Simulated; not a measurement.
# SrTiO2, CAM-B3LYP: a self-consistent calculation at fixed positions

Program: an electronic-structure code (development build), plane waves with its own PAW datasets. The cell is a known structure type with other elements put in, at an estimated volume. It was generated, and needn't be a real material.

## Input

Lengths are in Å, energies in eV and positions fractional. Keys for the starting density, mixing and convergence are left out.

```yaml
crystal:
  lattice:
    - [4.058618, 0.0, 0.0]
    - [0.0, 4.058618, 0.0]
    - [0.0, 0.0, 3.533621]
  atoms:
    - { symbol: Sr, position: [0.5, 0.5, 0.5] }
    - { symbol: Ti, position: [0.0, 0.0, 0.0], spin: 1.0 }
    - { symbol: O, position: [0.5, 0.0, 0.0] }
    - { symbol: O, position: [0.0, 0.5, 0.0] }
kpoints:
  mp_grid: { grid: [5, 5, 5], shift: [0, 0, 0] }
magnetization:
  spin_polarized: true
scf:
  occupations: { method: fermi_dirac }
hamiltonian:
  pseudopotentials: { kind: paw }
  xc: cam_b3lyp
basis:
  ecutwfc: 420
```

## Result

- Free energy: -7208.9680 eV per cell, -1802.2420 eV per atom (its zero depends on the PAW datasets)
- Energy extrapolated to zero smearing: -7208.9680 eV per cell
- Valence electrons: 34
- k-points at the start of the run: 18
- Spin: collinear, with every site's spin moment under 0.01 μB

Electrons near each atom are the smooth valence density's integral over a sphere (radii in Å: Sr 1.40, Ti 1.40, O 0.95). The spheres may overlap, only waves up to 11 Å⁻¹ are summed, and the values aren't ionic charges.

| Atom | Electrons |
|---|---|
| Sr 1 | 8.07 |
| Ti 2 | 11.25 |
| O 3 | 5.76 |
| O 4 | 5.76 |

Long-wave Fourier components of the smooth valence density, as its integral over the cell times exp(-iG·r), in electrons:

| h k l | d, Å | Re | Im |
|---|---|---|---|
| 0 1 0 | 4.059 | 2.63 | 0.00 |
| 1 0 0 | 4.059 | 2.63 | 0.00 |
| 0 0 1 | 3.534 | 12.4 | 0.00 |
| 1 1 0 | 2.870 | 2.56 | 0.00 |
| 1 -1 0 | 2.870 | 2.66 | 0.00 |
| 0 1 1 | 2.665 | 10.4 | 0.00 |
| 0 1 -1 | 2.665 | 10.4 | 0.00 |
| 1 0 1 | 2.665 | 10.4 | 0.00 |
| 1 0 -1 | 2.665 | 10.4 | 0.00 |
| 1 1 1 | 2.228 | -4.55 | 0.00 |
| 1 1 -1 | 2.228 | -4.55 | 0.00 |
| 1 -1 1 | 2.228 | -4.55 | 0.00 |
| 1 -1 -1 | 2.228 | -4.55 | 0.00 |
| 0 2 0 | 2.029 | 13.8 | 0.00 |

This state isn't known to be the ground state. A hybrid can settle in a wrong state on a partly filled d or f shell, so these values are doubtful.
